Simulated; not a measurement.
# NiFe, r2SCAN: a self-consistent calculation at fixed positions

Program: an electronic-structure code (development build), plane waves with its own PAW datasets. The cell is a known structure type with other elements put in, at an estimated volume. It was generated, and needn't be a real material.

## Input

Lengths are in Å, energies in eV and positions fractional. Keys for the starting density, mixing and convergence are left out.

```yaml
crystal:
  lattice:
    - [2.844287, 0.0, 0.0]
    - [0.0, 2.844287, 0.0]
    - [0.0, 0.0, 2.844287]
  atoms:
    - { symbol: Ni, position: [0.5, 0.5, 0.5] }
    - { symbol: Fe, position: [0.0, 0.0, 0.0] }
kpoints:
  mp_grid: { grid: [6, 6, 6], shift: [0.0, 0.0, 0.0] }
magnetization:
  spin_polarized: false
scf:
  occupations: { method: tetrahedron }
  lower_state_search: "off"
hamiltonian:
  pseudopotentials: { kind: paw }
  xc: r2scan
basis:
  ecutwfc: 500
```

## Result

- Free energy: -10329.5653 eV per cell, -5164.7827 eV per atom (its zero depends on the PAW datasets)
- Valence electrons: 34
- k-points at the start of the run: 20
- Spin: not polarised

Electrons near each atom are the smooth valence density's integral over a sphere (radii in Å: Ni 1.38, Fe 1.40). The spheres may overlap, only waves up to 11 Å⁻¹ are summed, and the values aren't ionic charges.

| Atom | Electrons |
|---|---|
| Ni 1 | 17.81 |
| Fe 2 | 15.83 |

Long-wave Fourier components of the smooth valence density, as the integral over the cell of the density times exp(-iG·r), in electrons:

| h k l | d, Å | Re | Im |
|---|---|---|---|
| 0 0 1 | 2.844 | -2.18 | 0.00 |
| 0 1 0 | 2.844 | -2.18 | 0.00 |
| 1 0 0 | 2.844 | -2.18 | 0.00 |
| 0 1 1 | 2.011 | 18.9 | 0.00 |
| 0 1 -1 | 2.011 | 18.9 | 0.00 |
| 1 0 1 | 2.011 | 18.9 | 0.00 |
| 1 0 -1 | 2.011 | 18.9 | 0.00 |
| 1 1 0 | 2.011 | 18.9 | 0.00 |
| 1 -1 0 | 2.011 | 18.9 | 0.00 |
| 1 1 1 | 1.642 | -1.96 | 0.00 |
| 1 1 -1 | 1.642 | -1.96 | 0.00 |
| 1 -1 1 | 1.642 | -1.96 | 0.00 |
| 1 -1 -1 | 1.642 | -1.96 | 0.00 |
| 0 0 2 | 1.422 | 12.8 | 0.00 |

This state isn't known to be the ground state. Spin polarisation was switched off, and a magnetic state may lie much lower.
